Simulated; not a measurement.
# SeLu, a composed functional: a self-consistent calculation at fixed positions

Program: an electronic-structure code (development build), plane waves with its own PAW datasets. The cell is a known structure type with other elements put in, then strained and with its atoms displaced. It was generated, and needn't be a real material.

## Input

Lengths are in Å, energies in eV and positions fractional. Keys for the starting density, mixing and convergence are left out.

```yaml
crystal:
  lattice:
    - [-0.028881, 2.920281, 2.898666]
    - [2.957366, -0.055989, 2.925774]
    - [2.940002, 2.930025, -0.038625]
  atoms:
    - { symbol: Se, position: [0.544771, 0.473886, 0.49616] }
    - { symbol: Lu, position: [0.019947, 0.029764, 0.010305] }
kpoints:
  mp_grid: { grid: [3, 3, 3], shift: [0, 0, 0] }
magnetization:
  spin_polarized: false
scf:
  occupations: { method: fermi_dirac }
hamiltonian:
  pseudopotentials: { kind: paw }
  xc: { preset: r2scan0, exx: 0.27 }
basis:
  ecutwfc: 500
```

## Result

The hybrid ran on the mesh above. Its free energy and density were then corrected to a 5×5×5 mesh, by adding the change that an r2SCAN run showed between the two meshes.

- Free energy: -20219.2375 eV per cell, -10109.6188 eV per atom (its zero depends on the PAW datasets)
- Valence electrons: 41
- k-points at the start of the run: 14
- Spin: not polarised

Electrons near each atom are the smooth valence density's integral over a sphere (radii in Å: Se 1.40, Lu 1.40). The spheres may overlap, only waves up to 11 Å⁻¹ are summed, and the values aren't ionic charges.

| Atom | Electrons |
|---|---|
| Se 1 | 15.21 |
| Lu 2 | 22.75 |

Long-wave Fourier components of the smooth valence density, as its integral over the cell times exp(-iG·r), in electrons:

| h k l | d, Å | Re | Im |
|---|---|---|---|
| 0 1 0 | 3.444 | 6.44 | -5.41 |
| 0 0 1 | 3.417 | 6.46 | -1.48 |
| 1 0 0 | 3.402 | 6.86 | 1.00 |
| 1 1 1 | 3.358 | 5.25 | -5.65 |
| 0 1 1 | 2.963 | 27.0 | -2.24 |
| 1 0 1 | 2.952 | 27.1 | -5.95 |
| 1 1 0 | 2.931 | 26.7 | -6.46 |
| 1 -1 0 | 2.108 | 20.6 | -2.72 |
| 0 1 -1 | 2.104 | 21.2 | -0.47 |
| 1 0 -1 | 2.088 | 20.8 | -3.24 |
| 1 2 1 | 2.079 | 19.1 | -6.42 |
| 1 1 2 | 2.075 | 19.8 | -6.13 |
| 2 1 1 | 2.057 | 18.8 | -9.16 |
| 1 -1 1 | 1.798 | 4.93 | 2.81 |

This state isn't known to be the ground state.
